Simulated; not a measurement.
# C3N2Al6, PBE: a self-consistent calculation at fixed positions

Program: an electronic-structure code (development build), plane waves with its own PAW datasets. The cell is strained, with displaced atoms. It was generated, and needn't be a real material.

## Input

Lengths are in Å, energies in eV and positions fractional. Keys for the starting density, mixing and convergence are left out.

```yaml
crystal:
  lattice:
    - [1.582514, 2.755374, 0.011606]
    - [-1.677622, 2.810284, -0.017905]
    - [0.152939, -1.870158, 13.596746]
  atoms:
    - { symbol: C, position: [0.774962, 0.920058, 0.581535] }
    - { symbol: "N", position: [0.263759, 0.260011, 0.780669] }
    - { symbol: Al, position: [0.91692, 0.928356, 0.721239] }
    - { symbol: "N", position: [0.718221, 0.829599, 0.22983] }
    - { symbol: Al, position: [0.339264, 0.287943, 0.933234] }
    - { symbol: Al, position: [0.867456, 0.764641, 0.421028] }
    - { symbol: Al, position: [0.062881, 0.067498, 0.229046] }
    - { symbol: C, position: [0.998227, 0.998767, 0.997066] }
    - { symbol: Al, position: [0.228569, 0.146016, 0.571121] }
    - { symbol: C, position: [0.109324, 0.182892, 0.419187] }
    - { symbol: Al, position: [0.666192, 0.710104, 0.069805] }
kpoints:
  mp_grid: { grid: [6, 6, 2], shift: [0.5, 0.5, 0.5] }
magnetization:
  spin_polarized: false
scf:
  occupations: { method: cold, width: 0.0209 }
  lower_state_search: "off"
hamiltonian:
  pseudopotentials: { kind: paw }
  xc: pbe
basis:
  ecutwfc: 420
```

## Result

- Free energy: -4743.0519 eV per cell, -431.1865 eV per atom (its zero depends on the PAW datasets)
- Energy extrapolated to zero smearing: -4743.0518 eV per cell
- Valence electrons: 40
- k-points at the start of the run: 36
- Spin: not polarised

Electrons near each atom are the smooth valence density's integral over a sphere (radii in Å: C 1.06, N 1.02, Al 1.40). The spheres may overlap, only waves up to 11 Å⁻¹ are summed, and the values aren't ionic charges.

| Atom | Electrons |
|---|---|
| C 1 | 4.34 |
| N 2 | 4.90 |
| Al 3 | 2.88 |
| N 4 | 5.10 |
| Al 5 | 2.73 |
| Al 6 | 3.47 |
| Al 7 | 3.50 |
| C 8 | 4.01 |
| Al 9 | 3.89 |
| C 10 | 4.12 |
| Al 11 | 2.66 |

Long-wave Fourier components of the smooth valence density, as its integral over the cell times exp(-iG·r), in electrons:

| h k l | d, Å | Re | Im |
|---|---|---|---|
| 0 0 1 | 13.593 | -1.51 | -0.11 |
| 0 0 2 | 6.796 | -0.03 | -0.50 |
| 0 0 3 | 4.531 | -0.43 | 0.53 |
| 0 0 4 | 3.398 | 6.66 | 0.09 |
| 0 1 0 | 2.844 | 7.75 | -1.36 |
| 0 1 -1 | 2.833 | -5.50 | 1.62 |
| 1 1 -1 | 2.776 | 4.65 | 0.37 |
| 1 0 0 | 2.767 | 3.98 | 0.89 |
| 1 1 0 | 2.755 | -6.00 | 1.62 |
| 1 0 -1 | 2.740 | -4.91 | -0.53 |
| 0 1 1 | 2.737 | 4.06 | -0.50 |
| 0 0 5 | 2.719 | 11.0 | -0.61 |
| 0 1 -2 | 2.708 | -2.70 | 1.44 |
| 1 1 -2 | 2.685 | 3.27 | -1.15 |

This state isn't known to be the ground state.
